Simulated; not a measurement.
# LaOsGe3, r2SCAN: a self-consistent calculation at fixed positions

Program: an electronic-structure code (development build), plane waves with its own PAW datasets. The cell is a known structure type with other elements put in, at an estimated volume. It was generated, and needn't be a real material.

## Input

Lengths are in Å, energies in eV and positions fractional. Keys for the starting density, mixing and convergence are left out.

```yaml
crystal:
  lattice:
    - [0.0, 4.425014, 0.0]
    - [4.425014, 0.0, 0.0]
    - [2.212507, 2.212507, -5.053698]
  atoms:
    - { symbol: La, position: [0.0, 0.0, 0.0] }
    - { symbol: Os, position: [0.6636, 0.6636, 0.6728] }
    - { symbol: Ge, position: [0.43307, 0.43307, 0.13386] }
    - { symbol: Ge, position: [0.75686, 0.25686, 0.48628] }
    - { symbol: Ge, position: [0.25686, 0.75686, 0.48628] }
kpoints:
  mp_grid: { grid: [5, 5, 4], shift: [0.0, 0.0, 0.0] }
magnetization:
  spin_polarized: false
scf:
  occupations: { method: fermi_dirac, width: 0.051 }
  lower_state_search: "off"
hamiltonian:
  pseudopotentials: { kind: paw }
  xc: r2scan
basis:
  ecutwfc: 500
```

## Result

- Free energy: -30573.7208 eV per cell, -6114.7442 eV per atom (its zero depends on the PAW datasets)
- Energy extrapolated to zero smearing: -30573.7111 eV per cell
- Valence electrons: 69
- k-points at the start of the run: 33
- Spin: not polarised

Electrons near each atom are the smooth valence density's integral over a sphere (radii in Å: La 1.40, Os 1.40, Ge 1.40). The spheres may overlap, only waves up to 11 Å⁻¹ are summed, and the values aren't ionic charges.

| Atom | Electrons |
|---|---|
| La 1 | 8.22 |
| Os 2 | 15.23 |
| Ge 3 | 13.15 |
| Ge 4 | 13.26 |
| Ge 5 | 13.26 |

Long-wave Fourier components of the smooth valence density, as its integral over the cell times exp(-iG·r), in electrons:

| h k l | d, Å | Re | Im |
|---|---|---|---|
| 0 0 1 | 5.054 | -14.6 | 0.48 |
| 0 1 0 | 4.054 | -10.3 | 5.49 |
| 0 1 1 | 4.054 | -10.3 | -5.49 |
| 1 0 0 | 4.054 | -10.3 | 5.49 |
| 1 0 1 | 4.054 | -10.3 | -5.49 |
| 1 1 1 | 3.129 | 3.83 | 0.00 |
| 1 -1 0 | 3.129 | 3.84 | 0.00 |
| 0 1 2 | 2.681 | 8.43 | 8.17 |
| 0 1 -1 | 2.681 | 8.43 | -8.17 |
| 1 0 2 | 2.681 | 8.43 | 8.17 |
| 1 0 -1 | 2.681 | 8.43 | -8.17 |
| 1 1 0 | 2.660 | 23.3 | -1.87 |
| 1 1 2 | 2.660 | 23.3 | 1.87 |
| 1 -1 1 | 2.660 | 23.3 | 1.87 |

This state isn't known to be the ground state.
